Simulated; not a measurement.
# SnCa3O, PBE: a self-consistent calculation at fixed positions

Program: an electronic-structure code (development build), plane waves with its own PAW datasets. The cell is strained, with displaced atoms. It was generated, and needn't be a real material.

## Input

Lengths are in Å, energies in eV and positions fractional. Keys for the starting density, mixing and convergence are left out.

```yaml
crystal:
  lattice:
    - [4.826374, -0.013521, -0.019724]
    - [-0.013521, 4.841046, 0.00077]
    - [-0.019724, 0.00077, 4.855842]
  atoms:
    - { symbol: Sn, position: [0.480583, 0.477648, 0.524743] }
    - { symbol: Ca, position: [0.465803, 0.997491, 0.058254] }
    - { symbol: Ca, position: [0.989432, 0.468904, 0.019659] }
    - { symbol: Ca, position: [0.935322, 0.014332, 0.567808] }
    - { symbol: O, position: [0.034311, 0.023943, 0.946807] }
kpoints:
  mp_grid: { grid: [4, 4, 4], shift: [0.0, 0.0, 0.5] }
magnetization:
  spin_polarized: false
scf:
  occupations: { method: fermi_dirac }
  lower_state_search: "off"
hamiltonian:
  pseudopotentials: { kind: paw }
  xc: pbe
basis:
  ecutwfc: 420
```

## Result

- Free energy: -12046.6083 eV per cell, -2409.3217 eV per atom (its zero depends on the PAW datasets)
- Energy extrapolated to zero smearing: -12046.6063 eV per cell
- Valence electrons: 50
- k-points at the start of the run: 32
- Spin: not polarised

Electrons near each atom are the smooth valence density's integral over a sphere (radii in Å: Sn 1.40, Ca 1.40, O 0.95). The spheres may overlap, only waves up to 11 Å⁻¹ are summed, and the values aren't ionic charges.

| Atom | Electrons |
|---|---|
| Sn 1 | 12.35 |
| Ca 2 | 8.59 |
| Ca 3 | 8.56 |
| Ca 4 | 8.93 |
| O 5 | 5.75 |

Long-wave Fourier components of the smooth valence density, as its integral over the cell times exp(-iG·r), in electrons:

| h k l | d, Å | Re | Im |
|---|---|---|---|
| 0 0 1 | 4.856 | 1.71 | 3.08 |
| 0 1 0 | 4.841 | 1.98 | -4.48 |
| 1 0 0 | 4.826 | 1.30 | -0.66 |
| 1 0 -1 | 3.437 | 9.68 | -7.02 |
| 0 1 1 | 3.429 | 8.14 | 1.30 |
| 0 1 -1 | 3.428 | 7.03 | -1.40 |
| 1 -1 0 | 3.428 | 7.26 | 2.02 |
| 1 0 1 | 3.409 | 7.76 | 0.99 |
| 1 1 0 | 3.408 | 7.27 | -0.54 |
| 1 -1 -1 | 2.808 | -16.5 | -9.83 |
| 1 1 -1 | 2.797 | -16.8 | -14.5 |
| 1 -1 1 | 2.792 | -18.8 | 4.31 |
| 1 1 1 | 2.782 | -18.8 | -0.40 |
| 0 0 2 | 2.428 | 20.3 | -7.24 |

This state isn't known to be the ground state.
